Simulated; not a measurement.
# Pu2Sn6, PBE +U: a self-consistent calculation at fixed positions

Program: an electronic-structure code (development build), plane waves with its own PAW datasets. The cell matches entry 1537745 of the Crystallography Open Database, at 1.038 times its volume per atom.

## Input

Lengths are in Å, energies in eV and positions fractional. Keys for the starting density, mixing and convergence are left out.

```yaml
crystal:
  lattice:
    - [4.68806661, 4.68806661, 0.0]
    - [0.0, 4.68806661, 4.68806661]
    - [4.68806661, 0.0, 4.68806661]
  atoms:
    - { symbol: Pu, position: [0.0, 0.0, 0.0], spin: 5.0 }
    - { symbol: Pu, position: [0.5, 0.5, 0.5], spin: 5.0 }
    - { symbol: Sn, position: [0.0, 0.5, 0.0] }
    - { symbol: Sn, position: [0.5, 0.0, 0.5] }
    - { symbol: Sn, position: [0.0, 0.0, 0.5] }
    - { symbol: Sn, position: [0.5, 0.5, 0.0] }
    - { symbol: Sn, position: [0.0, 0.5, 0.5] }
    - { symbol: Sn, position: [0.5, 0.0, 0.0] }
kpoints:
  mp_grid: { grid: [4, 4, 4], shift: [0.0, 0.0, 0.0] }
magnetization:
  spin_polarized: true
scf:
  occupations: { method: fermi_dirac }
  lower_state_search: full
hamiltonian:
  pseudopotentials: { kind: paw }
  xc: pbe
  hubbard: { projectors: atomic, sites: [{ species: Pu, l: f, u_eff: 6.78 }] }
basis:
  ecutwfc: 420
```

## Result

- Free energy: -66288.5511 eV per cell, -8286.0689 eV per atom (its zero depends on the PAW datasets)
- Energy extrapolated to zero smearing: -66288.4868 eV per cell
- Valence electrons: 116
- k-points at the start of the run: 36 (the crystal's symmetry wasn't imposed)
- Spin: collinear
- Total spin moment of the cell: about 11.0 μB

Electrons near each atom are the smooth valence density's integral over a sphere (radii in Å: Pu 1.40, Sn 1.40). The spheres may overlap, only waves up to 11 Å⁻¹ are summed, and the values aren't ionic charges. The spin moments are the program's own, from other spheres that don't overlap.

| Atom | Electrons | Spin moment, μB |
|---|---|---|
| Pu 1 | 13.19 | 4.96 |
| Pu 2 | 13.47 | 5.60 |
| Sn 3 | 12.24 | -0.01 |
| Sn 4 | 12.24 | -0.01 |
| Sn 5 | 12.24 | -0.01 |
| Sn 6 | 12.24 | -0.01 |
| Sn 7 | 12.24 | -0.01 |
| Sn 8 | 12.24 | -0.01 |

Long-wave Fourier components of the smooth valence density, as the integral over the cell of the density times exp(-iG·r), in electrons:

| h k l | d, Å | Re | Im |
|---|---|---|---|
| 0 0 1 | 5.413 | -0.16 | 0.00 |
| 0 1 0 | 5.413 | -0.16 | 0.00 |
| 1 0 0 | 5.413 | -0.15 | 0.00 |
| 1 1 1 | 5.413 | -0.16 | 0.00 |
| 0 1 1 | 4.688 | 0.94 | 0.00 |
| 1 0 1 | 4.688 | 0.95 | 0.00 |
| 1 1 0 | 4.688 | 0.94 | 0.00 |
| 1 2 1 | 3.315 | -0.88 | 0.00 |
| 2 1 1 | 3.315 | -0.88 | 0.00 |
| 0 1 -1 | 3.315 | -0.89 | 0.00 |
| 1 0 -1 | 3.315 | -0.88 | 0.00 |
| 1 1 2 | 3.315 | -0.89 | 0.00 |
| 1 -1 0 | 3.315 | -0.88 | 0.00 |
| 1 0 2 | 2.827 | -0.23 | 0.00 |

This state isn't known to be the ground state. An open f shell has many self-consistent states, and a run often ends in a higher one.
